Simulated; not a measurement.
# Au4P6, a composed functional: a self-consistent calculation at fixed positions

Program: an electronic-structure code (development build), plane waves with its own PAW datasets. The cell is strained, with displaced atoms. It was generated, and needn't be a real material.

## Input

Lengths are in Å, energies in eV and positions fractional. Keys for the starting density, mixing and convergence are left out.

```yaml
crystal:
  lattice:
    - [5.995138, 0.041888, -0.068863]
    - [2.94599, -7.370516, -0.168084]
    - [1.559898, -0.071574, -4.508859]
  atoms:
    - { symbol: Au, position: [0.090275, 0.793393, 0.008277] }
    - { symbol: Au, position: [0.888465, 0.218339, 0.01308] }
    - { symbol: Au, position: [0.516122, 0.498712, 0.505873] }
    - { symbol: Au, position: [0.022944, 0.497733, 0.496162] }
    - { symbol: P, position: [0.663403, 0.999557, 0.55324] }
    - { symbol: P, position: [0.354315, 0.024032, 0.470661] }
    - { symbol: P, position: [0.540136, 0.252752, 0.786223] }
    - { symbol: P, position: [0.211684, 0.237811, 0.174496] }
    - { symbol: P, position: [0.453246, 0.748096, 0.165793] }
    - { symbol: P, position: [0.835522, 0.759801, 0.828465] }
kpoints:
  mp_grid: { grid: [4, 3, 4], shift: [0.5, 0.5, 0.0] }
magnetization:
  spin_polarized: false
scf:
  occupations: { method: fermi_dirac, width: 0.0102 }
  lower_state_search: "off"
hamiltonian:
  pseudopotentials: { kind: paw }
  xc:
    exchange: { pbe: { weight: 1.0, kappa: 0.596, mu: 0.1469 } }
    correlation: pbesol
basis:
  ecutwfc: 420
```

## Result

- Free energy: -56629.0748 eV per cell, -5662.9075 eV per atom (its zero depends on the PAW datasets)
- Energy extrapolated to zero smearing: -56629.0744 eV per cell
- Valence electrons: 106
- k-points at the start of the run: 24
- Spin: not polarised

Electrons near each atom are the smooth valence density's integral over a sphere (radii in Å: Au 1.40, P 1.39). The spheres may overlap, only waves up to 11 Å⁻¹ are summed, and the values aren't ionic charges.

| Atom | Electrons |
|---|---|
| Au 1 | 18.07 |
| Au 2 | 17.80 |
| Au 3 | 18.05 |
| Au 4 | 17.81 |
| P 5 | 5.03 |
| P 6 | 4.91 |
| P 7 | 5.04 |
| P 8 | 4.89 |
| P 9 | 4.58 |
| P 10 | 5.10 |

Long-wave Fourier components of the smooth valence density, as the integral over the cell of the density times exp(-iG·r), in electrons:

| h k l | d, Å | Re | Im |
|---|---|---|---|
| 0 1 0 | 7.387 | -17.9 | -1.34 |
| 1 0 0 | 5.316 | 17.7 | 0.74 |
| 1 1 0 | 5.227 | 16.0 | 2.76 |
| 0 0 1 | 4.488 | -0.93 | -1.08 |
| 1 1 1 | 4.137 | 15.3 | -0.96 |
| 1 0 1 | 4.102 | 18.5 | -0.48 |
| 0 1 1 | 3.900 | 29.5 | 0.99 |
| 0 1 -1 | 3.775 | 29.7 | 1.45 |
| 1 -1 0 | 3.757 | -9.64 | -1.25 |
| 0 2 0 | 3.694 | -1.79 | 1.60 |
| 1 2 0 | 3.664 | -13.2 | 0.67 |
| 1 2 1 | 3.260 | -5.18 | 0.05 |
| 1 -1 1 | 3.210 | -2.23 | -0.17 |
| 1 0 -1 | 3.006 | 24.2 | 3.36 |

This state isn't known to be the ground state.
